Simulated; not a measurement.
# Yb2P2Cl2, r2SCAN +U: a self-consistent calculation at fixed positions

Program: an electronic-structure code (development build), plane waves with its own PAW datasets. The cell is a known structure type with other elements put in, at an estimated volume. It was generated, and needn't be a real material.

## Input

Lengths are in Å, energies in eV and positions fractional. Keys for the starting density, mixing and convergence are left out.

```yaml
crystal:
  lattice:
    - [4.061929, 0.0, 0.0]
    - [0.0, 4.061929, 0.0]
    - [0.0, 0.0, 6.888481]
  atoms:
    - { symbol: Yb, position: [0.0, 0.5, 0.17], spin: 1.0 }
    - { symbol: Yb, position: [0.5, 0.0, 0.83], spin: 1.0 }
    - { symbol: P, position: [0.0, 0.0, 0.0] }
    - { symbol: P, position: [0.5, 0.5, 0.0] }
    - { symbol: Cl, position: [0.0, 0.5, 0.63] }
    - { symbol: Cl, position: [0.5, 0.0, 0.37] }
kpoints:
  mp_grid: { grid: [5, 5, 3], shift: [0.5, 0.5, 0.0] }
magnetization:
  spin_polarized: true
scf:
  occupations: { method: fermi_dirac }
hamiltonian:
  pseudopotentials: { kind: paw }
  xc: r2scan
  hubbard:
    projectors: atomic
    sites: [{ species: Yb, l: f, u_eff: 6.71 }]
    double_counting: amf
basis:
  ecutwfc: 500
```

## Result

- Free energy: -31304.1655 eV per cell, -5217.3609 eV per atom (its zero depends on the PAW datasets)
- Energy extrapolated to zero smearing: -31304.1424 eV per cell
- Valence electrons: 72
- k-points at the start of the run: 38 (the crystal's symmetry wasn't imposed)
- Spin: collinear
- Total spin moment of the cell: about 2.0 μB

Electrons near each atom are the smooth valence density's integral over a sphere (radii in Å: Yb 1.40, P 1.39, Cl 1.28). The spheres may overlap, only waves up to 11 Å⁻¹ are summed, and the values aren't ionic charges. The spin moments are the program's own, from other spheres that don't overlap.

| Atom | Electrons | Spin moment, μB |
|---|---|---|
| Yb 1 | 22.50 | 1.01 |
| Yb 2 | 22.50 | 1.01 |
| P 3 | 5.32 | 0.01 |
| P 4 | 5.32 | 0.01 |
| Cl 5 | 6.23 | 0.00 |
| Cl 6 | 6.23 | 0.00 |

Long-wave Fourier components of the smooth valence density, as its integral over the cell times exp(-iG·r), in electrons:

| h k l | d, Å | Re | Im |
|---|---|---|---|
| 0 0 1 | 6.888 | 20.9 | 0.00 |
| 0 1 1 | 3.499 | 0.00 | 24.7 |
| 0 1 -1 | 3.499 | 0.00 | -24.7 |
| 1 0 1 | 3.499 | 0.00 | -24.7 |
| 1 0 -1 | 3.499 | 0.00 | 24.7 |
| 0 0 2 | 3.444 | -14.3 | 0.00 |
| 1 1 0 | 2.872 | -34.7 | 0.00 |
| 1 -1 0 | 2.872 | -34.7 | 0.00 |
| 1 1 1 | 2.651 | -7.73 | 0.00 |
| 1 1 -1 | 2.651 | -7.73 | 0.00 |
| 1 -1 1 | 2.651 | -7.73 | 0.00 |
| 1 -1 -1 | 2.651 | -7.73 | 0.00 |
| 0 1 2 | 2.627 | 0.00 | 31.0 |
| 0 1 -2 | 2.627 | 0.00 | -31.0 |

This state isn't known to be the ground state.
